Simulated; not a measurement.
# Sr2Te2, PBE: a self-consistent calculation at fixed positions

Program: an electronic-structure code (development build), plane waves with its own PAW datasets. The cell is strained, with displaced atoms. It was generated, and needn't be a real material.

## Input

Lengths are in Å, energies in eV and positions fractional. Keys for the starting density, mixing and convergence are left out.

```yaml
crystal:
  lattice:
    - [-3.318132, -0.025265, 3.304519]
    - [3.232139, 0.03512, 3.218526]
    - [0.060385, 6.619334, 0.009855]
  atoms:
    - { symbol: Sr, position: [0.993813, 0.974339, 0.001224] }
    - { symbol: Sr, position: [0.490245, 0.487008, 0.479881] }
    - { symbol: Te, position: [0.017506, 0.962234, 0.491277] }
    - { symbol: Te, position: [0.49448, 0.497721, 0.008887] }
kpoints:
  mp_grid: { grid: [4, 4, 3], shift: [0.0, 0.5, 0.0] }
magnetization:
  spin_polarized: false
scf:
  occupations: { method: fermi_dirac, width: 0.0123 }
  lower_state_search: "off"
hamiltonian:
  pseudopotentials: { kind: paw }
  xc: pbe
basis:
  ecutwfc: 420
```

## Result

- Free energy: -21055.1267 eV per cell, -5263.7817 eV per atom (its zero depends on the PAW datasets)
- Energy extrapolated to zero smearing: -21055.1267 eV per cell
- Valence electrons: 52
- k-points at the start of the run: 24
- Spin: not polarised

Electrons near each atom are the smooth valence density's integral over a sphere (radii in Å: Sr 1.40, Te 1.40). The spheres may overlap, only waves up to 11 Å⁻¹ are summed, and the values aren't ionic charges.

| Atom | Electrons |
|---|---|
| Sr 1 | 8.03 |
| Sr 2 | 8.04 |
| Te 3 | 14.26 |
| Te 4 | 14.26 |

Long-wave Fourier components of the smooth valence density, as its integral over the cell times exp(-iG·r), in electrons:

| h k l | d, Å | Re | Im |
|---|---|---|---|
| 0 0 1 | 6.619 | 0.06 | -2.68 |
| 1 0 0 | 4.683 | -0.07 | -2.00 |
| 0 1 0 | 4.561 | -0.42 | 3.32 |
| 1 0 -1 | 3.842 | -10.9 | 0.73 |
| 1 0 1 | 3.803 | -11.1 | 2.16 |
| 0 1 1 | 3.782 | -10.6 | -0.68 |
| 0 1 -1 | 3.729 | -10.7 | -2.11 |
| 0 0 2 | 3.309 | 30.5 | 1.18 |
| 1 -1 0 | 3.274 | 29.8 | -3.98 |
| 1 1 0 | 3.261 | 30.1 | 3.50 |
| 1 -1 -1 | 2.956 | 0.74 | 4.51 |
| 1 1 1 | 2.929 | 0.23 | -2.09 |
| 1 1 -1 | 2.921 | -0.13 | 1.16 |
| 1 -1 1 | 2.913 | 0.37 | 1.26 |

This state isn't known to be the ground state.
